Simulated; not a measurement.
# Fe4Rh8, PBE: a self-consistent calculation at fixed positions

Program: an electronic-structure code (development build), plane waves with its own PAW datasets. The cell is a known structure type with other elements put in, then strained and with its atoms displaced. It was generated, and needn't be a real material.

## Input

Lengths are in Å, energies in eV and positions fractional. Keys for the starting density, mixing and convergence are left out.

```yaml
crystal:
  lattice:
    - [7.192413, -0.001422, -0.015726]
    - [-0.001022, 5.224418, -0.001405]
    - [-0.00831, -0.001033, 3.79046]
  atoms:
    - { symbol: Fe, position: [0.602826, 0.710116, 0.232811] }
    - { symbol: Fe, position: [0.39097, 0.281252, 0.741761] }
    - { symbol: Fe, position: [0.100183, 0.761566, 0.7188] }
    - { symbol: Fe, position: [0.879571, 0.219962, 0.265257] }
    - { symbol: Rh, position: [0.201822, 0.017782, 0.245363] }
    - { symbol: Rh, position: [0.786646, 0.970143, 0.724784] }
    - { symbol: Rh, position: [0.72157, 0.473882, 0.745201] }
    - { symbol: Rh, position: [0.291801, 0.528621, 0.230012] }
    - { symbol: Rh, position: [0.585222, 0.175285, 0.247025] }
    - { symbol: Rh, position: [0.424174, 0.83984, 0.71943] }
    - { symbol: Rh, position: [0.05831, 0.326288, 0.754448] }
    - { symbol: Rh, position: [0.937699, 0.66739, 0.247816] }
kpoints:
  mp_grid: { grid: [3, 4, 5], shift: [0.0, 0.0, 0.5] }
magnetization:
  spin_polarized: false
scf:
  occupations: { method: fermi_dirac }
  lower_state_search: "off"
hamiltonian:
  pseudopotentials: { kind: paw }
  xc: pbe
basis:
  ecutwfc: 420
```

## Result

- Free energy: -69139.9824 eV per cell, -5761.6652 eV per atom (its zero depends on the PAW datasets)
- Energy extrapolated to zero smearing: -69139.6180 eV per cell
- Valence electrons: 200
- k-points at the start of the run: 31
- Spin: not polarised

Electrons near each atom are the smooth valence density's integral over a sphere (radii in Å: Fe 1.40, Rh 1.40). The spheres may overlap, only waves up to 11 Å⁻¹ are summed, and the values aren't ionic charges.

| Atom | Electrons |
|---|---|
| Fe 1 | 16.49 |
| Fe 2 | 16.45 |
| Fe 3 | 16.81 |
| Fe 4 | 16.96 |
| Rh 5 | 16.63 |
| Rh 6 | 16.74 |
| Rh 7 | 16.76 |
| Rh 8 | 16.67 |
| Rh 9 | 16.86 |
| Rh 10 | 16.75 |
| Rh 11 | 16.82 |
| Rh 12 | 16.90 |

Long-wave Fourier components of the smooth valence density, as its integral over the cell times exp(-iG·r), in electrons:

| h k l | d, Å | Re | Im |
|---|---|---|---|
| 1 0 0 | 7.192 | 2.52 | 2.75 |
| 0 1 0 | 5.224 | -2.07 | 0.40 |
| 1 -1 0 | 4.228 | -7.32 | -0.69 |
| 1 1 0 | 4.226 | 0.57 | 0.91 |
| 0 0 1 | 3.790 | -5.09 | -0.41 |
| 2 0 0 | 3.596 | -1.80 | 0.82 |
| 1 0 -1 | 3.359 | -6.90 | -2.15 |
| 1 0 1 | 3.347 | 3.46 | 0.12 |
| 0 1 -1 | 3.069 | -4.91 | -1.57 |
| 0 1 1 | 3.067 | -3.47 | -1.43 |
| 2 -1 0 | 2.963 | -13.9 | -4.11 |
| 2 1 0 | 2.962 | 10.3 | 1.96 |
| 1 1 -1 | 2.826 | 0.83 | 5.34 |
| 1 -1 -1 | 2.825 | -0.30 | 1.42 |

This state isn't known to be the ground state.
